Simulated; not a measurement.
# NiZn15Se16, PBE: a self-consistent calculation at fixed positions

Program: an electronic-structure code (development build), plane waves with its own PAW datasets. The cell is a crystal's, with a point defect. It was generated, and needn't be a real material.

## Input

Lengths are in Å, energies in eV and positions fractional. Keys for the starting density, mixing and convergence are left out.

```yaml
crystal:
  lattice:
    - [-5.67952022, 5.67952022, 5.67952022]
    - [5.67952022, -5.67952022, 5.67952022]
    - [5.67952022, 5.67952022, -5.67952022]
  atoms:
    - { symbol: Ni, position: [0.0, 0.0, 0.0], spin: 2.0 }
    - { symbol: Zn, position: [0.0, 0.25, 0.75] }
    - { symbol: Zn, position: [0.0, 0.5, 0.5] }
    - { symbol: Zn, position: [0.0, 0.75, 0.25] }
    - { symbol: Zn, position: [0.25, 0.0, 0.75] }
    - { symbol: Zn, position: [0.25, 0.25, 0.5] }
    - { symbol: Zn, position: [0.25, 0.5, 0.25] }
    - { symbol: Zn, position: [0.25, 0.75, 0.0] }
    - { symbol: Zn, position: [0.5, 0.0, 0.5] }
    - { symbol: Zn, position: [0.5, 0.25, 0.25] }
    - { symbol: Zn, position: [0.5, 0.5, 0.0] }
    - { symbol: Zn, position: [0.5, 0.75, 0.75] }
    - { symbol: Zn, position: [0.75, 0.0, 0.25] }
    - { symbol: Zn, position: [0.75, 0.25, 0.0] }
    - { symbol: Zn, position: [0.75, 0.5, 0.75] }
    - { symbol: Zn, position: [0.75, 0.75, 0.5] }
    - { symbol: Se, position: [0.25, 0.25, 0.25] }
    - { symbol: Se, position: [0.25, 0.5, 0.0] }
    - { symbol: Se, position: [0.25, 0.75, 0.75] }
    - { symbol: Se, position: [0.25, 0.0, 0.5] }
    - { symbol: Se, position: [0.5, 0.25, 0.0] }
    - { symbol: Se, position: [0.5, 0.5, 0.75] }
    - { symbol: Se, position: [0.5, 0.75, 0.5] }
    - { symbol: Se, position: [0.5, 0.0, 0.25] }
    - { symbol: Se, position: [0.75, 0.25, 0.75] }
    - { symbol: Se, position: [0.75, 0.5, 0.5] }
    - { symbol: Se, position: [0.75, 0.75, 0.25] }
    - { symbol: Se, position: [0.75, 0.0, 0.0] }
    - { symbol: Se, position: [0.0, 0.25, 0.5] }
    - { symbol: Se, position: [0.0, 0.5, 0.25] }
    - { symbol: Se, position: [0.0, 0.75, 0.0] }
    - { symbol: Se, position: [0.0, 0.0, 0.75] }
kpoints:
  mp_grid: { grid: [3, 3, 3], shift: [0.0, 0.0, 0.0] }
magnetization:
  spin_polarized: true
scf:
  occupations: { method: fermi_dirac }
hamiltonian:
  pseudopotentials: { kind: paw }
  xc: pbe
basis:
  ecutwfc: 420
```

## Result

- Free energy: -143151.4370 eV per cell, -4473.4824 eV per atom (its zero depends on the PAW datasets)
- Energy extrapolated to zero smearing: -143151.3427 eV per cell
- Valence electrons: 454
- k-points at the start of the run: 4
- Spin: collinear

Electrons near each atom are the smooth valence density's integral over a sphere (radii in Å: Ni 1.38, Zn 1.40, Se 1.40). The spheres may overlap, only waves up to 11 Å⁻¹ are summed, and the values aren't ionic charges. The spin moments are the program's own, from other spheres that don't overlap.

| Atom | Electrons | Spin moment, μB |
|---|---|---|
| Ni 1 | 17.27 | 1.21 |
| Zn 2 | 11.25 | 0.00 |
| Zn 3 | 11.25 | 0.00 |
| Zn 4 | 11.25 | 0.00 |
| Zn 5 | 11.25 | 0.00 |
| Zn 6 | 11.25 | 0.00 |
| Zn 7 | 11.25 | 0.00 |
| Zn 8 | 11.25 | 0.00 |
| Zn 9 | 11.25 | 0.00 |
| Zn 10 | 11.25 | 0.00 |
| Zn 11 | 11.25 | 0.00 |
| Zn 12 | 11.25 | 0.00 |
| Zn 13 | 11.25 | 0.00 |
| Zn 14 | 11.25 | 0.00 |
| Zn 15 | 11.25 | 0.00 |
| Zn 16 | 11.25 | 0.00 |
| Se 17 | 15.07 | 0.07 |
| Se 18 | 15.10 | 0.01 |
| Se 19 | 15.10 | 0.01 |
| Se 20 | 15.10 | 0.01 |
| Se 21 | 15.10 | 0.01 |
| Se 22 | 15.10 | 0.01 |
| Se 23 | 15.10 | 0.01 |
| Se 24 | 15.10 | 0.01 |
| Se 25 | 15.10 | 0.01 |
| Se 26 | 15.10 | 0.01 |
| Se 27 | 15.10 | 0.01 |
| Se 28 | 15.07 | 0.07 |
| Se 29 | 15.10 | 0.01 |
| Se 30 | 15.10 | 0.01 |
| Se 31 | 15.07 | 0.07 |
| Se 32 | 15.07 | 0.07 |

Long-wave Fourier components of the smooth valence density, as its integral over the cell times exp(-iG·r), in electrons:

| h k l | d, Å | Re | Im |
|---|---|---|---|
| 1 0 -1 | 8.032 | 5.92 | 0.00 |
| 1 -1 0 | 8.032 | 5.92 | 0.00 |
| 0 0 1 | 8.032 | 5.92 | 0.00 |
| 0 1 0 | 8.032 | 5.92 | 0.00 |
| 0 1 -1 | 8.032 | 5.92 | 0.00 |
| 1 0 0 | 8.032 | 5.92 | 0.00 |
| 1 -1 -1 | 5.679 | 5.80 | 0.00 |
| 1 1 -1 | 5.679 | 5.80 | 0.00 |
| 1 -1 1 | 5.679 | 5.80 | 0.00 |
| 0 2 -1 | 4.637 | 5.68 | 0.01 |
| 1 1 -2 | 4.637 | 5.68 | -0.01 |
| 2 0 -1 | 4.637 | 5.68 | 0.01 |
| 2 -1 0 | 4.637 | 5.68 | 0.01 |
| 2 -1 -1 | 4.637 | 5.68 | 0.01 |

This state isn't known to be the ground state.
